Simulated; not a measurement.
# Pu2Cl6, r2SCAN: a self-consistent calculation at fixed positions

Program: an electronic-structure code (development build), plane waves with its own PAW datasets. The cell matches entry 1536863 of the Crystallography Open Database, at 1.006 times its volume per atom.

## Input

Lengths are in Å, energies in eV and positions fractional. Keys for the starting density, mixing and convergence are left out.

```yaml
crystal:
  lattice:
    - [7.394281, 0.0, 0.0]
    - [-3.697141, 6.403638, 0.0]
    - [0.0, 0.0, 4.246201]
  atoms:
    - { symbol: Pu, position: [0.3333, 0.6667, 0.25] }
    - { symbol: Pu, position: [0.6666, 0.3333, 0.75] }
    - { symbol: Cl, position: [0.375, 0.292, 0.25] }
    - { symbol: Cl, position: [0.083, 0.375, 0.75] }
    - { symbol: Cl, position: [0.708, 0.083, 0.25] }
    - { symbol: Cl, position: [0.625, 0.708, 0.75] }
    - { symbol: Cl, position: [0.917, 0.625, 0.25] }
    - { symbol: Cl, position: [0.292, 0.917, 0.75] }
kpoints:
  mp_grid: { grid: [3, 3, 4], shift: [0.0, 0.0, 0.5] }
magnetization:
  spin_polarized: false
scf:
  occupations: { method: fermi_dirac }
  lower_state_search: standard
hamiltonian:
  pseudopotentials: { kind: paw }
  xc: r2scan
basis:
  ecutwfc: 500
```

## Result

- Free energy: -36670.6488 eV per cell, -4583.8311 eV per atom (its zero depends on the PAW datasets)
- Energy extrapolated to zero smearing: -36670.3933 eV per cell
- Valence electrons: 74
- k-points at the start of the run: 10
- Spin: not polarised

Electrons near each atom are the smooth valence density's integral over a sphere (radii in Å: Pu 1.40, Cl 1.28). The spheres may overlap, only waves up to 11 Å⁻¹ are summed, and the values aren't ionic charges.

| Atom | Electrons |
|---|---|
| Pu 1 | 13.02 |
| Pu 2 | 13.02 |
| Cl 3 | 6.26 |
| Cl 4 | 6.26 |
| Cl 5 | 6.26 |
| Cl 6 | 6.26 |
| Cl 7 | 6.26 |
| Cl 8 | 6.26 |

Long-wave Fourier components of the smooth valence density, as the integral over the cell of the density times exp(-iG·r), in electrons:

| h k l | d, Å | Re | Im |
|---|---|---|---|
| 0 1 0 | 6.404 | -14.1 | 0.01 |
| 1 -1 0 | 6.404 | -14.1 | 0.01 |
| 1 0 0 | 6.404 | -14.1 | 0.01 |
| 1 -2 0 | 3.697 | 7.80 | 0.01 |
| 1 1 0 | 3.697 | 7.79 | -0.03 |
| 2 -1 0 | 3.697 | 7.79 | -0.02 |
| 0 1 1 | 3.539 | 8.82 | -0.01 |
| 0 1 -1 | 3.539 | -8.82 | 0.01 |
| 1 -1 1 | 3.539 | 8.82 | 0.01 |
| 1 -1 -1 | 3.539 | -8.82 | -0.01 |
| 1 0 1 | 3.539 | -8.84 | 0.00 |
| 1 0 -1 | 3.539 | 8.84 | 0.00 |
| 0 2 0 | 3.202 | -10.6 | 0.01 |
| 2 -2 0 | 3.202 | -10.6 | 0.00 |

This state isn't known to be the ground state.
